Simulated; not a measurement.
# SnTl2Cl6, revPBE: a self-consistent calculation at fixed positions

Program: an electronic-structure code (development build), plane waves with its own PAW datasets. The cell matches entry 1010177 of the Crystallography Open Database, at 0.987 times its volume per atom.

## Input

Lengths are in Å, energies in eV and positions fractional. Keys for the starting density, mixing and convergence are left out.

```yaml
crystal:
  lattice:
    - [0.0, 4.963729, 4.963729]
    - [4.963729, 0.0, 4.963729]
    - [4.963729, 4.963729, 0.0]
  atoms:
    - { symbol: Sn, position: [0.0, 0.0, 0.0] }
    - { symbol: Tl, position: [0.25, 0.25, 0.25] }
    - { symbol: Tl, position: [0.75, 0.75, 0.75] }
    - { symbol: Cl, position: [0.76, 0.24, 0.24] }
    - { symbol: Cl, position: [0.24, 0.76, 0.24] }
    - { symbol: Cl, position: [0.24, 0.76, 0.76] }
    - { symbol: Cl, position: [0.76, 0.24, 0.76] }
    - { symbol: Cl, position: [0.24, 0.24, 0.76] }
    - { symbol: Cl, position: [0.76, 0.76, 0.24] }
kpoints:
  mp_grid: { grid: [3, 3, 3], shift: [0.0, 0.0, 0.0] }
magnetization:
  spin_polarized: false
scf:
  occupations: { method: methfessel_paxton, width: 0.0118 }
  lower_state_search: "off"
hamiltonian:
  pseudopotentials: { kind: paw }
  xc: revpbe
basis:
  ecutwfc: 420
```

## Result

- Free energy: -35442.0078 eV per cell, -3938.0009 eV per atom (its zero depends on the PAW datasets)
- Energy extrapolated to zero smearing: -35442.0078 eV per cell
- Valence electrons: 82
- k-points at the start of the run: 4
- Spin: not polarised

Electrons near each atom are the smooth valence density's integral over a sphere (radii in Å: Sn 1.40, Tl 1.40, Cl 1.28). The spheres may overlap, only waves up to 11 Å⁻¹ are summed, and the values aren't ionic charges.

| Atom | Electrons |
|---|---|
| Sn 1 | 12.49 |
| Tl 2 | 11.09 |
| Tl 3 | 11.09 |
| Cl 4 | 6.26 |
| Cl 5 | 6.26 |
| Cl 6 | 6.26 |
| Cl 7 | 6.26 |
| Cl 8 | 6.26 |
| Cl 9 | 6.26 |

Long-wave Fourier components of the smooth valence density, as its integral over the cell times exp(-iG·r), in electrons:

| h k l | d, Å | Re | Im |
|---|---|---|---|
| 0 0 1 | 5.732 | 13.7 | 0.00 |
| 0 1 0 | 5.732 | 13.7 | 0.00 |
| 1 0 0 | 5.732 | 13.7 | 0.00 |
| 1 1 1 | 5.732 | 13.7 | 0.00 |
| 0 1 1 | 4.964 | 2.11 | 0.00 |
| 1 0 1 | 4.964 | 2.11 | 0.00 |
| 1 1 0 | 4.964 | 2.11 | 0.00 |
| 0 1 -1 | 3.510 | 16.5 | 0.00 |
| 1 0 -1 | 3.510 | 16.5 | 0.00 |
| 1 1 2 | 3.510 | 16.5 | 0.00 |
| 1 2 1 | 3.510 | 16.5 | 0.00 |
| 1 -1 0 | 3.510 | 16.5 | 0.00 |
| 2 1 1 | 3.510 | 16.5 | 0.00 |
| 0 1 2 | 2.993 | 7.58 | 0.00 |

This state isn't known to be the ground state.
